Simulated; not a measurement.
# Be4As4, r2SCAN: a self-consistent calculation at fixed positions

Program: an electronic-structure code (development build), plane waves with its own PAW datasets. The cell is a known structure type with other elements put in, then strained and with its atoms displaced. It was generated, and needn't be a real material.

## Input

Lengths are in Å, energies in eV and positions fractional. Keys for the starting density, mixing and convergence are left out.

```yaml
crystal:
  lattice:
    - [1.741925, 3.048548, 0.023355]
    - [-1.721036, 3.036488, 0.037255]
    - [-0.047016, 0.118364, 11.591799]
  atoms:
    - { symbol: Be, position: [0.390064, 0.344476, 0.138846] }
    - { symbol: Be, position: [0.694523, 0.638277, 0.59463] }
    - { symbol: Be, position: [0.335709, 0.310696, 0.390582] }
    - { symbol: Be, position: [0.586001, 0.753822, 0.863709] }
    - { symbol: As, position: [0.999949, 0.007386, 0.99632] }
    - { symbol: As, position: [0.022214, 0.973926, 0.494004] }
    - { symbol: As, position: [0.671023, 0.696561, 0.25411] }
    - { symbol: As, position: [0.3102, 0.439651, 0.738788] }
kpoints:
  mp_grid: { grid: [6, 6, 2], shift: [0.5, 0.0, 0.0] }
magnetization:
  spin_polarized: false
scf:
  occupations: { method: fermi_dirac, width: 0.0255 }
  lower_state_search: "off"
hamiltonian:
  pseudopotentials: { kind: paw }
  xc: r2scan
basis:
  ecutwfc: 500
```

## Result

- Free energy: -19829.2104 eV per cell, -2478.6513 eV per atom (its zero depends on the PAW datasets)
- Energy extrapolated to zero smearing: -19829.2071 eV per cell
- Valence electrons: 68
- k-points at the start of the run: 36
- Spin: not polarised

Electrons near each atom are the smooth valence density's integral over a sphere (radii in Å: Be 1.31, As 1.40). The spheres may overlap, only waves up to 11 Å⁻¹ are summed, and the values aren't ionic charges.

| Atom | Electrons |
|---|---|
| Be 1 | 1.74 |
| Be 2 | 1.86 |
| Be 3 | 1.85 |
| Be 4 | 1.73 |
| As 5 | 13.95 |
| As 6 | 14.34 |
| As 7 | 14.08 |
| As 8 | 14.01 |

Long-wave Fourier components of the smooth valence density, as its integral over the cell times exp(-iG·r), in electrons:

| h k l | d, Å | Re | Im |
|---|---|---|---|
| 0 0 1 | 11.590 | -1.95 | -0.40 |
| 0 0 2 | 5.795 | 0.47 | 0.52 |
| 0 0 3 | 3.863 | 2.36 | -0.14 |
| 1 1 0 | 3.042 | 12.6 | 2.42 |
| 1 0 0 | 3.019 | 10.3 | -1.92 |
| 0 1 0 | 3.000 | 6.56 | 6.96 |
| 1 1 1 | 2.957 | -15.8 | 5.38 |
| 1 1 -1 | 2.928 | 16.4 | -7.54 |
| 1 0 1 | 2.923 | 17.2 | 2.67 |
| 1 0 -1 | 2.919 | -16.7 | 0.74 |
| 0 1 1 | 2.917 | 13.0 | -7.84 |
| 0 0 4 | 2.897 | 37.2 | 4.00 |
| 0 1 -1 | 2.893 | -10.9 | 3.94 |
| 1 1 2 | 2.716 | 26.7 | -2.05 |

This state isn't known to be the ground state.
